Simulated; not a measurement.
# LiSi2O4, r2SCAN: a self-consistent calculation at fixed positions

Program: an electronic-structure code (development build), plane waves with its own PAW datasets. The cell is a known structure type with other elements put in, then strained and with its atoms displaced. It was generated, and needn't be a real material.

## Input

Lengths are in Å, energies in eV and positions fractional. Keys for the starting density, mixing and convergence are left out.

```yaml
crystal:
  lattice:
    - [-0.026648, 4.741579, 0.035975]
    - [4.66471, -0.026648, 0.154124]
    - [2.199749, 2.329623, -3.408425]
  atoms:
    - { symbol: Li, position: [0.540253, 0.47962, 0.968784] }
    - { symbol: Si, position: [0.764392, 0.2608, 0.502354] }
    - { symbol: O, position: [0.335487, 0.45073, 0.674884] }
    - { symbol: O, position: [0.559698, 0.982019, 0.311746] }
    - { symbol: O, position: [0.998606, 0.890321, 0.699674] }
    - { symbol: O, position: [0.124696, 0.74044, 0.293372] }
    - { symbol: Si, position: [0.041368, 0.994905, 0.958619] }
kpoints:
  mp_grid: { grid: [5, 5, 5], shift: [0.5, 0.5, 0.0] }
magnetization:
  spin_polarized: false
scf:
  occupations: { method: fermi_dirac }
  lower_state_search: "off"
hamiltonian:
  pseudopotentials: { kind: paw }
  xc: r2scan
basis:
  ecutwfc: 500
```

## Result

- Free energy: -3754.0840 eV per cell, -536.2977 eV per atom (its zero depends on the PAW datasets)
- Energy extrapolated to zero smearing: -3754.0362 eV per cell
- Valence electrons: 35
- k-points at the start of the run: 63
- Spin: not polarised

Electrons near each atom are the smooth valence density's integral over a sphere (radii in Å: Li 1.40, Si 1.40, O 0.95). The spheres may overlap, only waves up to 11 Å⁻¹ are summed, and the values aren't ionic charges.

| Atom | Electrons |
|---|---|
| Li 1 | 2.82 |
| Si 2 | 2.88 |
| O 3 | 5.55 |
| O 4 | 5.49 |
| O 5 | 5.79 |
| O 6 | 5.63 |
| Si 7 | 5.25 |

Long-wave Fourier components of the smooth valence density, as its integral over the cell times exp(-iG·r), in electrons:

| h k l | d, Å | Re | Im |
|---|---|---|---|
| 0 1 0 | 4.002 | 3.36 | 5.49 |
| 1 0 0 | 3.954 | 1.09 | -4.30 |
| 1 0 1 | 3.895 | 1.91 | 4.16 |
| 0 1 1 | 3.761 | 2.48 | -5.44 |
| 0 0 1 | 3.497 | -4.89 | 0.49 |
| 1 -1 0 | 3.342 | 1.32 | -1.86 |
| 1 1 1 | 3.302 | -1.18 | 1.56 |
| 1 1 0 | 2.475 | 5.19 | 9.92 |
| 1 -1 1 | 2.462 | 1.48 | 10.7 |
| 1 -1 -1 | 2.373 | 2.47 | -12.4 |
| 2 0 1 | 2.370 | -8.01 | -0.68 |
| 1 1 2 | 2.333 | 1.84 | -10.1 |
| 0 2 1 | 2.328 | -4.93 | 2.07 |
| 0 1 -1 | 2.143 | -4.30 | 2.24 |

This state isn't known to be the ground state.
